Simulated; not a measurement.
# BiRb, PBE: a self-consistent calculation at fixed positions

Program: an electronic-structure code (development build), plane waves with its own PAW datasets. The cell is a known structure type with other elements put in, at an estimated volume. It was generated, and needn't be a real material.

## Input

Lengths are in Å, energies in eV and positions fractional. Keys for the starting density, mixing and convergence are left out.

```yaml
crystal:
  lattice:
    - [4.18044, 0.0, 0.0]
    - [0.0, 4.18044, 0.0]
    - [0.0, 0.0, 4.18044]
  atoms:
    - { symbol: Bi, position: [0.5, 0.5, 0.5] }
    - { symbol: Rb, position: [0.0, 0.0, 0.0] }
kpoints:
  mp_grid: { grid: [4, 4, 4], shift: [0.5, 0.5, 0.5] }
magnetization:
  spin_polarized: false
scf:
  occupations: { method: fermi_dirac }
  lower_state_search: "off"
hamiltonian:
  pseudopotentials: { kind: paw }
  xc: pbe
basis:
  ecutwfc: 420
```

## Result

- Free energy: -15663.7000 eV per cell, -7831.8500 eV per atom (its zero depends on the PAW datasets)
- Energy extrapolated to zero smearing: -15663.6459 eV per cell
- Valence electrons: 24
- k-points at the start of the run: 4
- Spin: not polarised

Electrons near each atom are the smooth valence density's integral over a sphere (radii in Å: Bi 1.40, Rb 1.40). The spheres may overlap, only waves up to 11 Å⁻¹ are summed, and the values aren't ionic charges.

| Atom | Electrons |
|---|---|
| Bi 1 | 12.80 |
| Rb 2 | 7.51 |

Long-wave Fourier components of the smooth valence density, as its integral over the cell times exp(-iG·r), in electrons:

| h k l | d, Å | Re | Im |
|---|---|---|---|
| 0 0 1 | 4.180 | -4.74 | 0.00 |
| 0 1 0 | 4.180 | -4.74 | 0.00 |
| 1 0 0 | 4.180 | -4.74 | 0.00 |
| 0 1 1 | 2.956 | 11.8 | 0.00 |
| 0 1 -1 | 2.956 | 11.8 | 0.00 |
| 1 0 1 | 2.956 | 11.8 | 0.00 |
| 1 0 -1 | 2.956 | 11.8 | 0.00 |
| 1 1 0 | 2.956 | 11.8 | 0.00 |
| 1 -1 0 | 2.956 | 11.8 | 0.00 |
| 1 1 1 | 2.414 | -2.95 | 0.00 |
| 1 1 -1 | 2.414 | -2.95 | 0.00 |
| 1 -1 1 | 2.414 | -2.95 | 0.00 |
| 1 -1 -1 | 2.414 | -2.95 | 0.00 |
| 0 0 2 | 2.090 | 6.84 | 0.00 |

This state isn't known to be the ground state.
